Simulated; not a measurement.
# Cl12Ge2Na2, r2SCAN: a self-consistent calculation at fixed positions

Program: an electronic-structure code (development build), plane waves with its own PAW datasets. The cell is a known structure type with other elements put in, at an estimated volume. It was generated, and needn't be a real material.

## Input

Lengths are in Å, energies in eV and positions fractional. Keys for the starting density, mixing and convergence are left out.

```yaml
crystal:
  lattice:
    - [6.211131, 0.0, 0.0]
    - [0.0, 6.211131, 0.0]
    - [0.0, 0.0, 10.412122]
  atoms:
    - { symbol: Cl, position: [0.2159, 0.3517, 0.1557] }
    - { symbol: Cl, position: [0.6483, 0.2159, 0.6557] }
    - { symbol: Cl, position: [0.7841, 0.6483, 0.1557] }
    - { symbol: Cl, position: [0.3517, 0.7841, 0.6557] }
    - { symbol: Cl, position: [0.7841, 0.6483, 0.8443] }
    - { symbol: Cl, position: [0.3517, 0.7841, 0.3443] }
    - { symbol: Cl, position: [0.2159, 0.3517, 0.8443] }
    - { symbol: Cl, position: [0.6483, 0.2159, 0.3443] }
    - { symbol: Ge, position: [0.0, 0.5, 0.0] }
    - { symbol: Ge, position: [0.5, 0.0, 0.5] }
    - { symbol: Na, position: [0.0, 0.0, 0.25] }
    - { symbol: Na, position: [0.0, 0.0, 0.75] }
    - { symbol: Cl, position: [0.7871, 0.1959, 0.0] }
    - { symbol: Cl, position: [0.8041, 0.7871, 0.5] }
    - { symbol: Cl, position: [0.2129, 0.8041, 0.0] }
    - { symbol: Cl, position: [0.1959, 0.2129, 0.5] }
kpoints:
  mp_grid: { grid: [3, 3, 2], shift: [0.0, 0.0, 0.5] }
magnetization:
  spin_polarized: false
scf:
  occupations: { method: fermi_dirac, width: 0.0526 }
  lower_state_search: "off"
hamiltonian:
  pseudopotentials: { kind: paw }
  xc: r2scan
basis:
  ecutwfc: 500
```

## Result

- Free energy: -24601.1606 eV per cell, -1537.5725 eV per atom (its zero depends on the PAW datasets)
- Energy extrapolated to zero smearing: -24601.0582 eV per cell
- Valence electrons: 130
- k-points at the start of the run: 3
- Spin: not polarised

Electrons near each atom are the smooth valence density's integral over a sphere (radii in Å: Cl 1.28, Ge 1.40, Na 1.40). The spheres may overlap, only waves up to 11 Å⁻¹ are summed, and the values aren't ionic charges.

| Atom | Electrons |
|---|---|
| Cl 1 | 6.18 |
| Cl 2 | 6.18 |
| Cl 3 | 6.18 |
| Cl 4 | 6.18 |
| Cl 5 | 6.18 |
| Cl 6 | 6.18 |
| Cl 7 | 6.18 |
| Cl 8 | 6.18 |
| Ge 9 | 13.21 |
| Ge 10 | 13.21 |
| Na 11 | 8.21 |
| Na 12 | 8.21 |
| Cl 13 | 6.17 |
| Cl 14 | 6.17 |
| Cl 15 | 6.17 |
| Cl 16 | 6.17 |

Long-wave Fourier components of the smooth valence density, as its integral over the cell times exp(-iG·r), in electrons:

| h k l | d, Å | Re | Im |
|---|---|---|---|
| 0 1 0 | 6.211 | 13.7 | 0.00 |
| 1 0 0 | 6.211 | 13.7 | 0.00 |
| 0 1 1 | 5.334 | -32.8 | 0.00 |
| 0 1 -1 | 5.334 | -32.8 | 0.00 |
| 1 0 1 | 5.334 | 32.8 | 0.00 |
| 1 0 -1 | 5.334 | 32.8 | 0.00 |
| 0 0 2 | 5.206 | 13.7 | 0.00 |
| 1 1 0 | 4.392 | -10.9 | 0.00 |
| 1 -1 0 | 4.392 | -10.9 | 0.00 |
| 1 1 1 | 4.047 | 0.79 | 0.00 |
| 1 1 -1 | 4.047 | 0.79 | 0.00 |
| 1 -1 1 | 4.047 | -0.79 | 0.00 |
| 1 -1 -1 | 4.047 | -0.79 | 0.00 |
| 0 1 2 | 3.990 | -6.60 | 0.00 |

This state isn't known to be the ground state.
